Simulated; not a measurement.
# Zn2Ca4N4, PBE: a self-consistent calculation at fixed positions

Program: an electronic-structure code (development build), plane waves with its own PAW datasets. The cell is strained, with displaced atoms. It was generated, and needn't be a real material.

## Input

Lengths are in Å, energies in eV and positions fractional. Keys for the starting density, mixing and convergence are left out.

```yaml
crystal:
  lattice:
    - [-1.770794, 1.710205, 6.001416]
    - [3.538283, 0.020035, -0.006607]
    - [0.04007, 7.067687, -0.052881]
  atoms:
    - { symbol: Zn, position: [0.99799, 0.000737, 0.998711] }
    - { symbol: Zn, position: [0.982722, 0.027928, 0.495285] }
    - { symbol: Ca, position: [0.673971, 0.340587, 0.324605] }
    - { symbol: Ca, position: [0.682376, 0.383404, 0.832008] }
    - { symbol: Ca, position: [0.335381, 0.644333, 0.145017] }
    - { symbol: Ca, position: [0.312302, 0.63098, 0.683499] }
    - { symbol: "N", position: [0.294327, 0.211137, 0.908926] }
    - { symbol: "N", position: [0.263943, 0.070669, 0.434621] }
    - { symbol: "N", position: [0.674559, 0.836529, 0.586951] }
    - { symbol: "N", position: [0.686936, 0.881641, 0.091208] }
kpoints:
  mp_grid: { grid: [3, 5, 3], shift: [0.5, 0.5, 0.5] }
magnetization:
  spin_polarized: false
scf:
  occupations: { method: fermi_dirac }
  lower_state_search: "off"
hamiltonian:
  pseudopotentials: { kind: paw }
  xc: pbe
basis:
  ecutwfc: 420
```

## Result

- Free energy: -15446.9980 eV per cell, -1544.6998 eV per atom (its zero depends on the PAW datasets)
- Energy extrapolated to zero smearing: -15446.9925 eV per cell
- Valence electrons: 84
- k-points at the start of the run: 23
- Spin: not polarised

Electrons near each atom are the smooth valence density's integral over a sphere (radii in Å: Zn 1.40, Ca 1.40, N 1.02). The spheres may overlap, only waves up to 11 Å⁻¹ are summed, and the values aren't ionic charges.

| Atom | Electrons |
|---|---|
| Zn 1 | 12.04 |
| Zn 2 | 12.24 |
| Ca 3 | 8.68 |
| Ca 4 | 8.71 |
| Ca 5 | 8.79 |
| Ca 6 | 8.89 |
| N 7 | 4.94 |
| N 8 | 4.85 |
| N 9 | 4.85 |
| N 10 | 4.87 |

Long-wave Fourier components of the smooth valence density, as the integral over the cell of the density times exp(-iG·r), in electrons:

| h k l | d, Å | Re | Im |
|---|---|---|---|
| 0 0 1 | 6.808 | 1.62 | 1.24 |
| 1 0 0 | 6.011 | 0.84 | 0.70 |
| 1 0 1 | 5.261 | 0.52 | -1.33 |
| 1 0 -1 | 4.004 | -3.26 | -1.03 |
| 0 0 2 | 3.404 | 12.9 | -0.28 |
| 1 -1 0 | 3.397 | 15.8 | 4.26 |
| 0 1 0 | 3.391 | 11.0 | -0.98 |
| 1 0 2 | 3.376 | 14.8 | 1.76 |
| 0 1 1 | 3.147 | -3.11 | -2.61 |
| 1 -1 1 | 3.121 | 1.16 | 2.17 |
| 2 0 1 | 3.071 | -0.67 | -0.84 |
| 2 0 0 | 3.005 | -8.65 | -0.93 |
| 1 -1 -1 | 2.965 | 1.66 | -1.53 |
| 0 1 -1 | 2.935 | -2.36 | 3.75 |

This state isn't known to be the ground state.
